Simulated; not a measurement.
# Ge4La4, a composed functional: a self-consistent calculation at fixed positions

Program: an electronic-structure code (development build), plane waves with its own PAW datasets. The cell is a slab in vacuum. It was generated, and needn't be a real material.

## Input

Lengths are in Å, energies in eV and positions fractional. Keys for the starting density, mixing and convergence are left out.

```yaml
crystal:
  lattice:
    - [7.669454, 0.0, 0.0]
    - [1.410423, -4.348892, 0.0]
    - [0.0, 0.0, 22.72562406]
  atoms:
    - { symbol: Ge, position: [0.179027, 0.459297, 0.53387154] }
    - { symbol: Ge, position: [0.796558, 0.597695, 0.37402713] }
    - { symbol: Ge, position: [0.792092, 0.660863, 0.5636962] }
    - { symbol: Ge, position: [0.201727, 0.425373, 0.41066797] }
    - { symbol: La, position: [0.893123, 0.072931, 0.46946156] }
    - { symbol: La, position: [0.058191, 0.015408, 0.62597287] }
    - { symbol: La, position: [0.526884, 0.297503, 0.62468085] }
    - { symbol: La, position: [0.462704, 0.785236, 0.47175447] }
kpoints:
  mp_grid: { grid: [3, 4, 1], shift: [0.0, 0.5, 0.0] }
magnetization:
  spin_polarized: false
scf:
  occupations: { method: fermi_dirac }
  lower_state_search: "off"
hamiltonian:
  pseudopotentials: { kind: paw }
  xc:
    exchange: { pbe: { weight: 1.0, kappa: 0.584, mu: 0.219 } }
    correlation: pbesol
efield:
  axis: 3
  dipole_correction: true
basis:
  ecutwfc: 420
```

## Result

- Free energy: -42202.1025 eV per cell, -5275.2628 eV per atom (its zero depends on the PAW datasets)
- Energy extrapolated to zero smearing: -42201.9073 eV per cell
- Valence electrons: 100
- k-points at the start of the run: 6
- Spin: not polarised

Electrons near each atom are the smooth valence density's integral over a sphere (radii in Å: Ge 1.40, La 1.40). The spheres may overlap, only waves up to 11 Å⁻¹ are summed, and the values aren't ionic charges.

| Atom | Electrons |
|---|---|
| Ge 1 | 12.83 |
| Ge 2 | 12.56 |
| Ge 3 | 12.87 |
| Ge 4 | 12.63 |
| La 5 | 8.19 |
| La 6 | 8.17 |
| La 7 | 8.14 |
| La 8 | 8.15 |

Long-wave Fourier components of the smooth valence density, as its integral over the cell times exp(-iG·r), in electrons:

| h k l | d, Å | Re | Im |
|---|---|---|---|
| 0 0 1 | 22.726 | -84.3 | 2.30 |
| 0 0 2 | 11.363 | 46.4 | -2.48 |
| 0 0 3 | 7.575 | -7.04 | 1.46 |
| 1 0 0 | 7.295 | 14.5 | 2.65 |
| 1 0 1 | 6.946 | -10.7 | -2.89 |
| 1 0 -1 | 6.946 | -14.2 | 1.76 |
| 1 0 2 | 6.139 | 7.28 | -1.68 |
| 1 0 -2 | 6.139 | 7.21 | -6.69 |
| 0 0 4 | 5.681 | -16.5 | -1.99 |
| 1 0 3 | 5.255 | -6.58 | 8.32 |
| 1 0 -3 | 5.255 | 4.05 | 8.02 |
| 0 0 5 | 4.545 | 19.8 | 5.29 |
| 1 0 4 | 4.482 | 7.35 | -13.0 |
| 1 0 -4 | 4.482 | -13.6 | -3.91 |

This state isn't known to be the ground state.
